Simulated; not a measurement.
# AsRbF6, r2SCAN: a self-consistent calculation at fixed positions

Program: an electronic-structure code (development build), plane waves with its own PAW datasets. The cell is a known structure type with other elements put in, at an estimated volume, with no exact symmetry. It was generated, and needn't be a real material.

## Input

Lengths are in Å, energies in eV and positions fractional. Keys for the starting density, mixing and convergence are left out.

```yaml
crystal:
  lattice:
    - [3.63756384, 2.10616904, 2.50044343]
    - [-3.60093691, 2.06847338, 2.47864845]
    - [-0.01433163, -4.18024264, 2.49427874]
  atoms:
    - { symbol: As, position: [0.987652, 0.993756, 0.016728] }
    - { symbol: Rb, position: [0.496707, 0.503355, 0.466543] }
    - { symbol: F, position: [0.724477, 0.772658, 0.108227] }
    - { symbol: F, position: [0.131472, 0.731517, 0.795233] }
    - { symbol: F, position: [0.823212, 0.116958, 0.72757] }
    - { symbol: F, position: [0.309537, 0.235133, 0.901666] }
    - { symbol: F, position: [0.909459, 0.275647, 0.20324] }
    - { symbol: F, position: [0.214537, 0.900745, 0.297316] }
kpoints:
  mp_grid: { grid: [4, 4, 4], shift: [0.5, 0.0, 0.0] }
magnetization:
  spin_polarized: false
scf:
  occupations: { method: fermi_dirac }
  lower_state_search: "off"
hamiltonian:
  pseudopotentials: { kind: paw }
  xc: r2scan
basis:
  ecutwfc: 500
```

## Result

- Free energy: -13003.6808 eV per cell, -1625.4601 eV per atom (its zero depends on the PAW datasets)
- Energy extrapolated to zero smearing: -13003.6808 eV per cell
- Valence electrons: 66
- k-points at the start of the run: 32
- Spin: not polarised

Electrons near each atom are the smooth valence density's integral over a sphere (radii in Å: As 1.40, Rb 1.40, F 0.96). The spheres may overlap, only waves up to 11 Å⁻¹ are summed, and the values aren't ionic charges.

| Atom | Electrons |
|---|---|
| As 1 | 16.81 |
| Rb 2 | 7.49 |
| F 3 | 6.80 |
| F 4 | 6.73 |
| F 5 | 6.78 |
| F 6 | 6.69 |
| F 7 | 6.85 |
| F 8 | 6.76 |

Long-wave Fourier components of the smooth valence density, as its integral over the cell times exp(-iG·r), in electrons:

| h k l | d, Å | Re | Im |
|---|---|---|---|
| 1 0 0 | 4.826 | 16.2 | -0.78 |
| 0 0 1 | 4.806 | 16.9 | -2.56 |
| 0 1 0 | 4.776 | 15.3 | -0.03 |
| 1 0 -1 | 3.635 | 11.5 | 1.81 |
| 1 -1 0 | 3.619 | 14.1 | 0.82 |
| 0 1 -1 | 3.602 | 11.0 | -0.25 |
| 1 0 1 | 3.214 | 17.0 | 1.16 |
| 1 1 0 | 3.207 | 18.8 | 0.10 |
| 0 1 1 | 3.207 | 16.1 | -0.77 |
| 1 -1 -1 | 2.897 | 12.4 | 2.92 |
| 1 1 -1 | 2.888 | 11.5 | 1.80 |
| 1 -1 1 | 2.885 | 11.4 | -1.97 |
| 1 1 1 | 2.491 | -15.8 | 3.43 |
| 2 0 0 | 2.413 | -2.28 | 4.47 |

This state isn't known to be the ground state.
